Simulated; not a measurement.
# SmBa2SbO6, a composed functional: a self-consistent calculation at fixed positions

Program: an electronic-structure code (development build), plane waves with its own PAW datasets. The cell is strained, with displaced atoms. It was generated, and needn't be a real material.

## Input

Lengths are in Å, energies in eV and positions fractional. Keys for the starting density, mixing and convergence are left out.

```yaml
crystal:
  lattice:
    - [0.024104, 4.086993, 4.193716]
    - [4.151857, 0.003095, 4.214726]
    - [4.190137, 4.146283, -0.035186]
  atoms:
    - { symbol: Sm, position: [0.503975, 0.49668, 0.493516] }
    - { symbol: Ba, position: [0.256114, 0.242365, 0.254168] }
    - { symbol: Ba, position: [0.75045, 0.747974, 0.757005] }
    - { symbol: Sb, position: [0.997061, 0.008475, 0.994723] }
    - { symbol: O, position: [0.773894, 0.231774, 0.229758] }
    - { symbol: O, position: [0.241347, 0.764747, 0.229931] }
    - { symbol: O, position: [0.226596, 0.7673, 0.778157] }
    - { symbol: O, position: [0.773227, 0.233218, 0.757699] }
    - { symbol: O, position: [0.227694, 0.241127, 0.770632] }
    - { symbol: O, position: [0.765096, 0.7581, 0.238756] }
kpoints:
  mp_grid: { grid: [4, 4, 4], shift: [0.5, 0.0, 0.5] }
magnetization:
  spin_polarized: false
scf:
  occupations: { method: fermi_dirac, width: 0.0579 }
hamiltonian:
  pseudopotentials: { kind: paw }
  xc: { exchange: r2scan, correlation: pbesol }
basis:
  ecutwfc: 500
```

## Result

- Free energy: -30154.3209 eV per cell, -3015.4321 eV per atom (its zero depends on the PAW datasets)
- Energy extrapolated to zero smearing: -30154.2443 eV per cell
- Valence electrons: 87
- k-points at the start of the run: 32
- Spin: not polarised

Electrons near each atom are the smooth valence density's integral over a sphere (radii in Å: Sm 1.40, Ba 1.40, Sb 1.40, O 0.95). The spheres may overlap, only waves up to 11 Å⁻¹ are summed, and the values aren't ionic charges.

| Atom | Electrons |
|---|---|
| Sm 1 | 14.04 |
| Ba 2 | 7.37 |
| Ba 3 | 7.37 |
| Sb 4 | 14.33 |
| O 5 | 5.85 |
| O 6 | 5.82 |
| O 7 | 5.83 |
| O 8 | 5.86 |
| O 9 | 5.82 |
| O 10 | 5.79 |

Long-wave Fourier components of the smooth valence density, as its integral over the cell times exp(-iG·r), in electrons:

| h k l | d, Å | Re | Im |
|---|---|---|---|
| 0 0 1 | 4.860 | 3.31 | -0.15 |
| 1 1 1 | 4.806 | 2.37 | -0.48 |
| 0 1 0 | 4.800 | 2.56 | -0.80 |
| 1 0 0 | 4.768 | 3.27 | 0.46 |
| 1 1 0 | 4.221 | 21.9 | -1.21 |
| 0 1 1 | 4.159 | 22.0 | 0.95 |
| 1 0 1 | 4.114 | 21.8 | 1.04 |
| 1 0 -1 | 2.967 | 15.3 | -2.04 |
| 0 1 -1 | 2.966 | 15.0 | -0.22 |
| 1 2 1 | 2.958 | 14.9 | 0.31 |
| 1 1 2 | 2.947 | 15.0 | 0.31 |
| 2 1 1 | 2.927 | 14.8 | -0.03 |
| 1 -1 0 | 2.903 | 14.7 | 0.58 |
| 1 1 -1 | 2.551 | 0.34 | -0.33 |

This state isn't known to be the ground state.
